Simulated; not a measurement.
# H3ZnSc, CAM-B3LYP: a self-consistent calculation at fixed positions

Program: an electronic-structure code (development build), plane waves with its own PAW datasets. The cell is a known structure type with other elements put in, at an estimated volume. It was generated, and needn't be a real material.

## Input

Lengths are in Å, energies in eV and positions fractional. Keys for the starting density, mixing and convergence are left out.

```yaml
crystal:
  lattice:
    - [3.646981, 0.0, 0.0]
    - [0.0, 3.646981, 0.0]
    - [0.0, 0.0, 3.646981]
  atoms:
    - { symbol: H, position: [0.0, 0.5, 0.5] }
    - { symbol: H, position: [0.5, 0.0, 0.5] }
    - { symbol: H, position: [0.5, 0.5, 0.0] }
    - { symbol: Zn, position: [0.5, 0.5, 0.5] }
    - { symbol: Sc, position: [0.0, 0.0, 0.0] }
kpoints:
  mp_grid: { grid: [3, 3, 3], shift: [0, 0, 0] }
magnetization:
  spin_polarized: false
scf:
  occupations: { method: fermi_dirac, width: 0.0209 }
hamiltonian:
  pseudopotentials: { kind: paw }
  xc: cam_b3lyp
basis:
  ecutwfc: 420
```

## Result

The hybrid ran on the mesh above. Its free energy and density were then corrected to a 5×5×5 mesh, by adding the change that a BLYP run showed between the two meshes.

- Free energy: -5516.4637 eV per cell, -1103.2927 eV per atom (its zero depends on the PAW datasets)
- Valence electrons: 26
- k-points at the start of the run: 4
- Spin: not polarised

Electrons near each atom are the smooth valence density's integral over a sphere (radii in Å: H 0.66, Zn 1.40, Sc 1.40). The spheres may overlap, only waves up to 11 Å⁻¹ are summed, and the values aren't ionic charges.

| Atom | Electrons |
|---|---|
| H 1 | 0.66 |
| H 2 | 0.66 |
| H 3 | 0.66 |
| Zn 4 | 11.59 |
| Sc 5 | 9.46 |

Long-wave Fourier components of the smooth valence density, as its integral over the cell times exp(-iG·r), in electrons:

| h k l | d, Å | Re | Im |
|---|---|---|---|
| 0 0 1 | 3.647 | -2.82 | 0.00 |
| 0 1 0 | 3.647 | -2.82 | 0.00 |
| 1 0 0 | 3.647 | -2.82 | 0.00 |
| 0 1 1 | 2.579 | 12.6 | 0.00 |
| 0 1 -1 | 2.579 | 12.6 | 0.00 |
| 1 0 1 | 2.579 | 12.6 | 0.00 |
| 1 0 -1 | 2.579 | 12.6 | 0.00 |
| 1 1 0 | 2.579 | 12.6 | 0.00 |
| 1 -1 0 | 2.579 | 12.6 | 0.00 |
| 1 1 1 | 2.106 | -0.88 | 0.00 |
| 1 1 -1 | 2.106 | -0.88 | 0.00 |
| 1 -1 1 | 2.106 | -0.88 | 0.00 |
| 1 -1 -1 | 2.106 | -0.88 | 0.00 |
| 0 0 2 | 1.823 | 10.7 | 0.00 |

A later search on this cell and these settings reached a state 90 meV per atom lower, so the state above isn't the ground state.
